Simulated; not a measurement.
# Sb3As2S4, PBE: a self-consistent calculation at fixed positions

Program: an electronic-structure code (development build), plane waves with its own PAW datasets. The cell is a crystal's, with a point defect. It was generated, and needn't be a real material.

## Input

Lengths are in Å, energies in eV and positions fractional. Keys for the starting density, mixing and convergence are left out.

```yaml
crystal:
  lattice:
    - [0.007556, 3.998592, -0.006954]
    - [5.357782, -1.989037, -0.005525]
    - [-0.024345, 2.019047, -11.333123]
  atoms:
    - { symbol: Sb, position: [0.035596, 0.244307, 0.166914] }
    - { symbol: Sb, position: [0.838486, 0.231929, 0.613741] }
    - { symbol: Sb, position: [0.186009, 0.77945, 0.406558] }
    - { symbol: As, position: [0.396685, 0.76954, 0.98962] }
    - { symbol: As, position: [0.601366, 0.208568, 0.01866] }
    - { symbol: S, position: [0.208702, 0.176798, 0.766515] }
    - { symbol: S, position: [0.788189, 0.81425, 0.230962] }
    - { symbol: S, position: [0.622027, 0.788053, 0.585501] }
    - { symbol: S, position: [0.414062, 0.22749, 0.409957] }
kpoints:
  mp_grid: { grid: [5, 4, 2], shift: [0.5, 0.5, 0.0] }
magnetization:
  spin_polarized: false
scf:
  occupations: { method: fermi_dirac }
  lower_state_search: "off"
hamiltonian:
  pseudopotentials: { kind: paw }
  xc: pbe
basis:
  ecutwfc: 420
```

## Result

- Free energy: -32773.1295 eV per cell, -3641.4588 eV per atom (its zero depends on the PAW datasets)
- Energy extrapolated to zero smearing: -32773.0561 eV per cell
- Valence electrons: 99
- k-points at the start of the run: 20
- Spin: not polarised

Electrons near each atom are the smooth valence density's integral over a sphere (radii in Å: Sb 1.40, As 1.40, S 1.32). The spheres may overlap, only waves up to 11 Å⁻¹ are summed, and the values aren't ionic charges.

| Atom | Electrons |
|---|---|
| Sb 1 | 13.07 |
| Sb 2 | 12.94 |
| Sb 3 | 12.91 |
| As 4 | 13.64 |
| As 5 | 14.07 |
| S 6 | 5.12 |
| S 7 | 5.27 |
| S 8 | 5.27 |
| S 9 | 5.26 |

Long-wave Fourier components of the smooth valence density, as its integral over the cell times exp(-iG·r), in electrons:

| h k l | d, Å | Re | Im |
|---|---|---|---|
| 0 0 1 | 11.330 | 4.88 | -11.8 |
| 0 0 2 | 5.665 | 20.9 | -13.0 |
| 0 1 0 | 5.362 | 14.6 | -12.1 |
| 0 1 -1 | 4.848 | -3.83 | -5.68 |
| 0 1 1 | 4.845 | 6.08 | -6.76 |
| 0 1 -2 | 3.896 | 27.7 | 8.83 |
| 0 1 2 | 3.892 | -22.4 | 7.74 |
| 0 0 3 | 3.776 | 17.2 | -3.25 |
| 1 0 1 | 3.703 | -22.5 | -6.90 |
| 1 0 0 | 3.699 | -2.36 | -2.45 |
| 1 -1 1 | 3.694 | -6.01 | 3.91 |
| 1 -1 0 | 3.690 | -20.5 | 11.2 |
| 1 0 2 | 3.364 | -1.74 | -10.0 |
| 1 -1 2 | 3.358 | -4.29 | -6.08 |

This state isn't known to be the ground state.
